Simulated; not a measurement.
# Au4Eu2, PBE +U: a self-consistent calculation at fixed positions

Program: an electronic-structure code (development build), plane waves with its own PAW datasets. The cell is a known structure type with other elements put in, at an estimated volume. It was generated, and needn't be a real material.

## Input

Lengths are in Å, energies in eV and positions fractional. Keys for the starting density, mixing and convergence are left out.

```yaml
crystal:
  lattice:
    - [-2.40299789, 3.62095618, 4.20627575]
    - [4.8059968, 0.0, 0.0]
    - [2.40299789, 3.62095618, -4.20627575]
  atoms:
    - { symbol: Au, position: [0.216, 0.165, 0.886] }
    - { symbol: Au, position: [0.614, 0.165, 0.284] }
    - { symbol: Au, position: [0.784, 0.835, 0.114] }
    - { symbol: Au, position: [0.386, 0.835, 0.716] }
    - { symbol: Eu, position: [0.788, 0.538, 0.712] }
    - { symbol: Eu, position: [0.212, 0.462, 0.288] }
kpoints:
  mp_grid: { grid: [4, 4, 4], shift: [0.0, 0.0, 0.0] }
magnetization:
  spin_polarized: true
scf:
  occupations: { method: fermi_dirac, width: 0.0265 }
hamiltonian:
  pseudopotentials: { kind: paw }
  xc: pbe
  hubbard:
    projectors: all-electron-ortho-atomic
    sites: [{ species: Eu, l: f, u_eff: 7.02 }]
basis:
  ecutwfc: 420
```

## Result

- Free energy: -70134.1165 eV per cell, -11689.0194 eV per atom (its zero depends on the PAW datasets)
- Energy extrapolated to zero smearing: -70134.1138 eV per cell
- Valence electrons: 110
- k-points at the start of the run: 36 (the crystal's symmetry wasn't imposed)
- Spin: collinear
- Total spin moment of the cell: about 14.1 μB

Electrons near each atom are the smooth valence density's integral over a sphere (radii in Å: Au 1.40, Eu 1.40). The spheres may overlap, only waves up to 11 Å⁻¹ are summed, and the values aren't ionic charges. The spin moments are the program's own, from other spheres that don't overlap.

| Atom | Electrons | Spin moment, μB |
|---|---|---|
| Au 1 | 17.84 | -0.02 |
| Au 2 | 17.84 | -0.02 |
| Au 3 | 17.84 | -0.02 |
| Au 4 | 17.84 | -0.02 |
| Eu 5 | 14.83 | 6.94 |
| Eu 6 | 14.83 | 6.94 |

Long-wave Fourier components of the smooth valence density, as its integral over the cell times exp(-iG·r), in electrons:

| h k l | d, Å | Re | Im |
|---|---|---|---|
| 0 0 1 | 5.488 | 11.1 | 0.00 |
| 1 0 0 | 5.488 | -11.1 | 0.00 |
| 1 0 -1 | 4.206 | -6.43 | 0.00 |
| 0 1 0 | 4.173 | 6.02 | 0.00 |
| 1 -1 -1 | 4.173 | 6.02 | 0.00 |
| 1 0 1 | 3.621 | 20.8 | 0.00 |
| 0 1 -1 | 2.900 | 21.2 | 0.00 |
| 1 1 0 | 2.900 | -21.2 | 0.00 |
| 1 -1 -2 | 2.900 | 21.2 | 0.00 |
| 2 -1 -1 | 2.900 | -21.2 | 0.00 |
| 0 0 2 | 2.744 | -32.7 | 0.00 |
| 2 0 0 | 2.744 | -32.7 | 0.00 |
| 1 1 1 | 2.735 | 35.0 | 0.00 |
| 1 -1 1 | 2.735 | 35.0 | 0.00 |

This state isn't known to be the ground state.
